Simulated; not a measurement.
# Bi2Ba2S8B2, PBEsol: a self-consistent calculation at fixed positions

Program: an electronic-structure code (development build), plane waves with its own PAW datasets. The cell matches entry 4316058 of the Crystallography Open Database, at 1.040 times its volume per atom.

## Input

Lengths are in Å, energies in eV and positions fractional. Keys for the starting density, mixing and convergence are left out.

```yaml
crystal:
  lattice:
    - [0.0, 6.328551, 0.0]
    - [7.593917, -3.164275, 0.0]
    - [1.54066, 0.0, -7.502824]
  atoms:
    - { symbol: Bi, position: [0.4535, 0.907, 0.2573] }
    - { symbol: Bi, position: [0.5465, 0.093, 0.7427] }
    - { symbol: Ba, position: [0.81908, 0.63816, 0.69226] }
    - { symbol: Ba, position: [0.18092, 0.36184, 0.30774] }
    - { symbol: S, position: [0.3411, 0.6822, 0.5497] }
    - { symbol: S, position: [0.6589, 0.3178, 0.4503] }
    - { symbol: S, position: [0.9657, 0.9314, 0.3195] }
    - { symbol: S, position: [0.0343, 0.0686, 0.6805] }
    - { symbol: S, position: [0.61098, 0.71916, 0.0688] }
    - { symbol: S, position: [0.89182, 0.28084, 0.9312] }
    - { symbol: S, position: [0.38902, 0.28084, 0.9312] }
    - { symbol: S, position: [0.10818, 0.71916, 0.0688] }
    - { symbol: B, position: [0.8969, 0.7938, 0.1556] }
    - { symbol: B, position: [0.1031, 0.2062, 0.8444] }
kpoints:
  mp_grid: { grid: [3, 3, 3], shift: [0.0, 0.5, 0.0] }
magnetization:
  spin_polarized: false
scf:
  occupations: { method: fermi_dirac }
  lower_state_search: "off"
hamiltonian:
  pseudopotentials: { kind: paw }
  xc: pbesol
basis:
  ecutwfc: 420
```

## Result

- Free energy: -43606.9916 eV per cell, -3114.7851 eV per atom (its zero depends on the PAW datasets)
- Energy extrapolated to zero smearing: -43606.9916 eV per cell
- Valence electrons: 104
- k-points at the start of the run: 10
- Spin: not polarised

Electrons near each atom are the smooth valence density's integral over a sphere (radii in Å: Bi 1.40, Ba 1.40, S 1.32, B 1.15). The spheres may overlap, only waves up to 11 Å⁻¹ are summed, and the values aren't ionic charges.

| Atom | Electrons |
|---|---|
| Bi 1 | 12.66 |
| Bi 2 | 12.66 |
| Ba 3 | 7.31 |
| Ba 4 | 7.31 |
| S 5 | 5.23 |
| S 6 | 5.23 |
| S 7 | 5.48 |
| S 8 | 5.48 |
| S 9 | 5.43 |
| S 10 | 5.43 |
| S 11 | 5.43 |
| S 12 | 5.43 |
| B 13 | 3.27 |
| B 14 | 3.27 |

Long-wave Fourier components of the smooth valence density, as the integral over the cell of the density times exp(-iG·r), in electrons:

| h k l | d, Å | Re | Im |
|---|---|---|---|
| 0 0 1 | 7.503 | 0.49 | 0.00 |
| 0 1 0 | 7.439 | 14.1 | 0.00 |
| 0 1 1 | 5.910 | 15.9 | 0.00 |
| 1 0 0 | 5.824 | -9.29 | 0.00 |
| 1 -1 0 | 5.824 | -9.29 | 0.00 |
| 0 1 -1 | 4.820 | -15.2 | 0.00 |
| 1 0 1 | 4.787 | -8.62 | 0.00 |
| 1 -1 -1 | 4.787 | -8.62 | 0.00 |
| 1 0 -1 | 4.434 | 12.0 | 0.00 |
| 1 -1 1 | 4.434 | 12.0 | 0.00 |
| 1 -2 0 | 3.903 | -10.2 | 0.00 |
| 1 1 0 | 3.903 | -10.2 | 0.00 |
| 0 0 2 | 3.751 | -16.9 | 0.00 |
| 0 2 0 | 3.719 | -10.2 | 0.00 |

This state isn't known to be the ground state.
